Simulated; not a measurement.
# Mn2, LDA: a self-consistent calculation at fixed positions

Program: an electronic-structure code (development build), plane waves with its own PAW datasets. The cell is a known structure type with other elements put in, at an estimated volume. It was generated, and needn't be a real material.

## Input

Lengths are in Å, energies in eV and positions fractional. Keys for the starting density, mixing and convergence are left out.

```yaml
crystal:
  lattice:
    - [2.93289269, 0.0, 0.0]
    - [0.0, 2.93289269, 0.0]
    - [0.0, 0.0, 2.93289269]
  atoms:
    - { symbol: Mn, position: [0.0, 0.0, 0.0], spin: 2.65, spin_axis: [0.24339, -0.78845, -0.5649] }
    - { symbol: Mn, position: [0.5, 0.5, 0.5], spin: 2.65, spin_axis: [0.37451, 0.08847, 0.92299] }
kpoints:
  mp_grid: { grid: [6, 6, 6], shift: [0.0, 0.0, 0.0] }
magnetization:
  noncollinear: true
  spin_orbit: false
scf:
  occupations: { method: gaussian, width: 0.042 }
hamiltonian:
  pseudopotentials: { kind: paw }
  xc: lda
basis:
  ecutwfc: 420
```

## Result

The moments were held by a constraint that the input above leaves out: spin_locking {"lock_directions": true}.

- Free energy: -7681.6828 eV per cell, -3840.8414 eV per atom (its zero depends on the PAW datasets)
- Energy extrapolated to zero smearing: -7681.6816 eV per cell
- Valence electrons: 30
- k-points at the start of the run: 20
- Spin: spinor wavefunctions
- Total spin moment of the cell: about (1.3, -1.4, 0.7) μB

Electrons near each atom are the smooth valence density's integral over a sphere (radii in Å: Mn 1.40). The spheres may overlap, only waves up to 11 Å⁻¹ are summed, and the values aren't ionic charges. The spin moments are the program's own, under a smooth weight round each atom that overlaps its neighbours', so an atom can show some of a neighbour's spin and they needn't add up to the total.

| Atom | Electrons | Spin moment (x, y, z), μB |
|---|---|---|
| Mn 1 | 14.75 | 0.49, -1.52, -1.05 |
| Mn 2 | 14.75 | 0.74, 0.14, 1.76 |

Long-wave Fourier components of the smooth valence density, as its integral over the cell times exp(-iG·r), in electrons:

| h k l | d, Å | Re | Im |
|---|---|---|---|
| 0 1 1 | 2.074 | 15.4 | 0.00 |
| 0 1 -1 | 2.074 | 15.4 | 0.00 |
| 1 0 1 | 2.074 | 15.4 | 0.00 |
| 1 0 -1 | 2.074 | 15.4 | 0.00 |
| 1 1 0 | 2.074 | 15.4 | 0.00 |
| 1 -1 0 | 2.074 | 15.4 | 0.00 |
| 0 0 2 | 1.466 | 9.98 | 0.00 |
| 0 2 0 | 1.466 | 9.98 | 0.00 |
| 2 0 0 | 1.466 | 9.98 | 0.00 |
| 1 1 2 | 1.197 | 6.75 | 0.00 |
| 1 1 -2 | 1.197 | 6.75 | 0.00 |
| 1 2 1 | 1.197 | 6.75 | 0.00 |
| 1 2 -1 | 1.197 | 6.75 | 0.00 |
| 1 -2 1 | 1.197 | 6.75 | 0.00 |
